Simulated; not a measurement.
# Ge2CaCo2, a composed functional: a self-consistent calculation at fixed positions

Program: an electronic-structure code (development build), plane waves with its own PAW datasets. The cell is a known structure type with other elements put in, then strained and with its atoms displaced. It was generated, and needn't be a real material.

## Input

Lengths are in Å, energies in eV and positions fractional. Keys for the starting density, mixing and convergence are left out.

```yaml
crystal:
  lattice:
    - [-0.04577, 4.141396, -0.012607]
    - [4.147583, -0.04577, -0.007806]
    - [2.060014, 2.062521, -4.708268]
  atoms:
    - { symbol: Ge, position: [0.305727, 0.385271, 0.244737] }
    - { symbol: Ge, position: [0.577445, 0.684375, 0.685553] }
    - { symbol: Ca, position: [0.021034, 0.081997, 0.993718] }
    - { symbol: Co, position: [0.729987, 0.235047, 0.533086] }
    - { symbol: Co, position: [0.2119, 0.823597, 0.480222] }
kpoints:
  mp_grid: { grid: [5, 5, 4], shift: [0.0, 0.5, 0.5] }
magnetization:
  spin_polarized: false
scf:
  occupations: { method: gaussian, width: 0.092 }
  lower_state_search: "off"
hamiltonian:
  pseudopotentials: { kind: paw }
  xc: { exchange: b88, correlation: lda }
basis:
  ecutwfc: 420
```

## Result

- Free energy: -20850.6668 eV per cell, -4170.1334 eV per atom (its zero depends on the PAW datasets)
- Energy extrapolated to zero smearing: -20850.6542 eV per cell
- Valence electrons: 72
- k-points at the start of the run: 50
- Spin: not polarised

Electrons near each atom are the smooth valence density's integral over a sphere (radii in Å: Ge 1.40, Ca 1.40, Co 1.39). The spheres may overlap, only waves up to 11 Å⁻¹ are summed, and the values aren't ionic charges.

| Atom | Electrons |
|---|---|
| Ge 1 | 13.43 |
| Ge 2 | 13.68 |
| Ca 3 | 8.60 |
| Co 4 | 17.12 |
| Co 5 | 17.14 |

Long-wave Fourier components of the smooth valence density, as its integral over the cell times exp(-iG·r), in electrons:

| h k l | d, Å | Re | Im |
|---|---|---|---|
| 0 0 1 | 4.698 | -26.2 | 0.59 |
| 0 1 1 | 3.799 | -12.1 | -2.40 |
| 1 0 1 | 3.798 | -10.8 | -9.01 |
| 0 1 0 | 3.788 | 0.89 | -1.96 |
| 1 0 0 | 3.780 | -5.20 | -5.77 |
| 1 -1 0 | 2.963 | -1.06 | 4.21 |
| 1 1 1 | 2.898 | -2.66 | 4.83 |
| 1 -1 1 | 2.508 | 20.1 | 4.99 |
| 1 0 2 | 2.505 | 24.0 | 11.7 |
| 1 -1 -1 | 2.504 | 23.5 | 9.88 |
| 0 1 2 | 2.504 | 17.4 | 1.49 |
| 0 1 -1 | 2.494 | 8.47 | -7.71 |
| 1 0 -1 | 2.490 | 21.8 | 1.94 |
| 1 1 2 | 2.474 | 24.2 | -5.86 |

This state isn't known to be the ground state.
